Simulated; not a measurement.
# GdNi3B, PBE: a self-consistent calculation at fixed positions

Program: an electronic-structure code (development build), plane waves with its own PAW datasets. The cell is a known structure type with other elements put in, at an estimated volume. It was generated, and needn't be a real material.

## Input

Lengths are in Å, energies in eV and positions fractional. Keys for the starting density, mixing and convergence are left out.

```yaml
crystal:
  lattice:
    - [3.914404, 0.0, 0.0]
    - [0.0, 3.914404, 0.0]
    - [0.0, 0.0, 3.914404]
  atoms:
    - { symbol: Gd, position: [0.0, 0.0, 0.0] }
    - { symbol: Ni, position: [0.0, 0.5, 0.5] }
    - { symbol: Ni, position: [0.5, 0.0, 0.5] }
    - { symbol: Ni, position: [0.5, 0.5, 0.0] }
    - { symbol: B, position: [0.5, 0.5, 0.5] }
kpoints:
  mp_grid: { grid: [5, 5, 5], shift: [0.5, 0.5, 0.5] }
magnetization:
  spin_polarized: false
scf:
  occupations: { method: fermi_dirac, width: 0.0129 }
  lower_state_search: "off"
hamiltonian:
  pseudopotentials: { kind: paw }
  xc: pbe
basis:
  ecutwfc: 420
```

## Result

- Free energy: -27001.0729 eV per cell, -5400.2146 eV per atom (its zero depends on the PAW datasets)
- Energy extrapolated to zero smearing: -27001.0605 eV per cell
- Valence electrons: 75
- k-points at the start of the run: 10
- Spin: not polarised

Electrons near each atom are the smooth valence density's integral over a sphere (radii in Å: Gd 1.40, Ni 1.38, B 1.15). The spheres may overlap, only waves up to 11 Å⁻¹ are summed, and the values aren't ionic charges.

| Atom | Electrons |
|---|---|
| Gd 1 | 16.10 |
| Ni 2 | 18.12 |
| Ni 3 | 18.12 |
| Ni 4 | 18.12 |
| B 5 | 3.44 |

Long-wave Fourier components of the smooth valence density, as its integral over the cell times exp(-iG·r), in electrons:

| h k l | d, Å | Re | Im |
|---|---|---|---|
| 0 0 1 | 3.914 | -4.28 | 0.00 |
| 0 1 0 | 3.914 | -4.28 | 0.00 |
| 1 0 0 | 3.914 | -4.28 | 0.00 |
| 0 1 1 | 2.768 | -2.07 | 0.00 |
| 0 1 -1 | 2.768 | -2.07 | 0.00 |
| 1 0 1 | 2.768 | -2.07 | 0.00 |
| 1 0 -1 | 2.768 | -2.07 | 0.00 |
| 1 1 0 | 2.768 | -2.07 | 0.00 |
| 1 -1 0 | 2.768 | -2.07 | 0.00 |
| 1 1 1 | 2.260 | 41.5 | 0.00 |
| 1 1 -1 | 2.260 | 41.5 | 0.00 |
| 1 -1 1 | 2.260 | 41.5 | 0.00 |
| 1 -1 -1 | 2.260 | 41.5 | 0.00 |
| 0 0 2 | 1.957 | 37.6 | 0.00 |

A later search on this cell and these settings reached a state 11 meV per atom lower, so the state above isn't the ground state.
